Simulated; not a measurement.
# Li2B2O8Si2Be, a composed functional: a self-consistent calculation at fixed positions

Program: an electronic-structure code (development build), plane waves with its own PAW datasets. The cell is a crystal's, with a point defect. It was generated, and needn't be a real material.

## Input

Lengths are in Å, energies in eV and positions fractional. Keys for the starting density, mixing and convergence are left out.

```yaml
crystal:
  lattice:
    - [-2.259821, 2.092654, 3.631808]
    - [4.627333, 0.147922, -0.025991]
    - [2.555664, 6.758055, -3.750843]
  atoms:
    - { symbol: Li, position: [0.265167, 0.50425, 0.248629] }
    - { symbol: Li, position: [0.755802, 0.505192, 0.751213] }
    - { symbol: B, position: [0.115549, 0.238301, 0.627723] }
    - { symbol: B, position: [0.627435, 0.271575, 0.121425] }
    - { symbol: O, position: [0.261627, 0.391016, 0.015272] }
    - { symbol: O, position: [0.778275, 0.409343, 0.513202] }
    - { symbol: O, position: [0.168941, 0.014955, 0.434195] }
    - { symbol: O, position: [0.672253, 0.026109, 0.92795] }
    - { symbol: O, position: [0.122714, 0.867652, 0.853528] }
    - { symbol: O, position: [0.62053, 0.864325, 0.359674] }
    - { symbol: O, position: [0.450981, 0.715298, 0.694888] }
    - { symbol: O, position: [0.939525, 0.715511, 0.19201] }
    - { symbol: Si, position: [0.989274, 0.984136, 2.6e-05] }
    - { symbol: Si, position: [0.510557, 0.008385, 0.506193] }
    - { symbol: Be, position: [0.200692, 0.591347, 0.856967] }
kpoints:
  mp_grid: { grid: [4, 5, 3], shift: [0.0, 0.0, 0.5] }
magnetization:
  spin_polarized: false
scf:
  occupations: { method: fermi_dirac }
  lower_state_search: "off"
hamiltonian:
  pseudopotentials: { kind: paw }
  xc: { exchange: r2scan, correlation: pbe }
total_charge: 1
basis:
  ecutwfc: 500
```

## Result

- Free energy: -6646.0746 eV per cell, -443.0716 eV per atom (its zero depends on the PAW datasets)
- Energy extrapolated to zero smearing: -6646.0100 eV per cell
- Valence electrons: 69
- k-points at the start of the run: 31
- Spin: not polarised

Electrons near each atom are the smooth valence density's integral over a sphere (radii in Å: Li 1.40, B 1.15, O 0.95, Si 1.40, Be 1.31). The spheres may overlap, only waves up to 11 Å⁻¹ are summed, and the values aren't ionic charges.

| Atom | Electrons |
|---|---|
| Li 1 | 2.89 |
| Li 2 | 3.15 |
| B 3 | 1.86 |
| B 4 | 1.84 |
| O 5 | 5.89 |
| O 6 | 5.59 |
| O 7 | 5.63 |
| O 8 | 5.74 |
| O 9 | 5.84 |
| O 10 | 5.54 |
| O 11 | 5.85 |
| O 12 | 5.71 |
| Si 13 | 6.53 |
| Si 14 | 6.26 |
| Be 15 | 5.38 |

Long-wave Fourier components of the smooth valence density, as its integral over the cell times exp(-iG·r), in electrons:

| h k l | d, Å | Re | Im |
|---|---|---|---|
| 0 0 1 | 7.644 | 0.82 | 1.59 |
| 1 0 0 | 4.215 | 0.70 | -0.19 |
| 0 1 1 | 4.021 | -0.83 | -0.25 |
| 1 -1 -1 | 3.920 | 5.19 | 7.72 |
| 0 1 0 | 3.886 | 4.72 | 7.96 |
| 1 -1 0 | 3.844 | -0.20 | 0.30 |
| 0 0 2 | 3.822 | 5.31 | 6.89 |
| 1 0 1 | 3.736 | 5.63 | -7.30 |
| 1 0 -1 | 3.647 | 1.88 | -0.55 |
| 0 1 2 | 3.302 | 1.33 | 0.39 |
| 1 -1 -2 | 3.216 | 0.37 | 0.72 |
| 1 -1 1 | 3.094 | 0.76 | 0.03 |
| 0 1 -1 | 3.089 | -0.20 | -0.55 |
| 1 0 2 | 2.873 | 1.05 | -0.19 |

This state isn't known to be the ground state.
